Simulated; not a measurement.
# Ni4Te8, PBE +U: a self-consistent calculation at fixed positions

Program: an electronic-structure code (development build), plane waves with its own PAW datasets. The cell is a known structure type with other elements put in, at an estimated volume. It was generated, and needn't be a real material.

## Input

Lengths are in Å, energies in eV and positions fractional. Keys for the starting density, mixing and convergence are left out.

```yaml
crystal:
  lattice:
    - [6.37559, 0.0, 0.0]
    - [0.0, 6.37559, 0.0]
    - [0.0, 0.0, 6.37559]
  atoms:
    - { symbol: Ni, position: [0.0, 0.0, 0.0] }
    - { symbol: Ni, position: [0.5, 0.0, 0.5] }
    - { symbol: Ni, position: [0.5, 0.5, 0.0] }
    - { symbol: Ni, position: [0.0, 0.5, 0.5] }
    - { symbol: Te, position: [0.384, 0.384, 0.384] }
    - { symbol: Te, position: [0.116, 0.616, 0.884] }
    - { symbol: Te, position: [0.884, 0.116, 0.616] }
    - { symbol: Te, position: [0.616, 0.884, 0.116] }
    - { symbol: Te, position: [0.616, 0.616, 0.616] }
    - { symbol: Te, position: [0.884, 0.384, 0.116] }
    - { symbol: Te, position: [0.116, 0.884, 0.384] }
    - { symbol: Te, position: [0.384, 0.116, 0.884] }
kpoints:
  mp_grid: { grid: [3, 3, 3], shift: [0.0, 0.0, 0.0] }
magnetization:
  spin_polarized: false
scf:
  occupations: { method: fermi_dirac }
  lower_state_search: "off"
hamiltonian:
  pseudopotentials: { kind: paw }
  xc: pbe
  hubbard:
    projectors: all-electron-ortho-atomic
    sites: [{ species: Ni, l: d, u: 5.46, j: 0.95 }]
basis:
  ecutwfc: 420
```

## Result

- Free energy: -79191.0717 eV per cell, -6599.2560 eV per atom (its zero depends on the PAW datasets)
- Energy extrapolated to zero smearing: -79190.9451 eV per cell
- Valence electrons: 200
- k-points at the start of the run: 4
- Spin: not polarised

Electrons near each atom are the smooth valence density's integral over a sphere (radii in Å: Ni 1.38, Te 1.40). The spheres may overlap, only waves up to 11 Å⁻¹ are summed, and the values aren't ionic charges.

| Atom | Electrons |
|---|---|
| Ni 1 | 17.72 |
| Ni 2 | 17.72 |
| Ni 3 | 17.72 |
| Ni 4 | 17.72 |
| Te 5 | 14.20 |
| Te 6 | 14.20 |
| Te 7 | 14.20 |
| Te 8 | 14.20 |
| Te 9 | 14.20 |
| Te 10 | 14.20 |
| Te 11 | 14.20 |
| Te 12 | 14.20 |

Eigenvalues of the Hubbard occupation matrices (for one spin):

- Ni 1 3d: 0.82 0.82 0.96 0.96 0.96
- Ni 2 3d: 0.82 0.82 0.96 0.96 0.96
- Ni 3 3d: 0.82 0.82 0.96 0.96 0.96
- Ni 4 3d: 0.82 0.82 0.96 0.96 0.96

Long-wave Fourier components of the smooth valence density, as its integral over the cell times exp(-iG·r), in electrons:

| h k l | d, Å | Re | Im |
|---|---|---|---|
| 1 1 1 | 3.681 | 23.4 | 0.00 |
| 1 1 -1 | 3.681 | 23.4 | 0.00 |
| 1 -1 1 | 3.681 | 23.4 | 0.00 |
| 1 -1 -1 | 3.681 | 23.4 | 0.00 |
| 0 0 2 | 3.188 | 65.3 | 0.00 |
| 0 2 0 | 3.188 | 65.3 | 0.00 |
| 2 0 0 | 3.188 | 65.3 | 0.00 |
| 0 2 1 | 2.851 | 47.3 | 0.00 |
| 0 2 -1 | 2.851 | -47.3 | 0.00 |
| 1 0 2 | 2.851 | 47.3 | 0.00 |
| 1 0 -2 | 2.851 | -47.3 | 0.00 |
| 2 1 0 | 2.851 | 47.3 | 0.00 |
| 2 -1 0 | 2.851 | -47.3 | 0.00 |
| 1 1 2 | 2.603 | -32.4 | 0.00 |

This state isn't known to be the ground state.
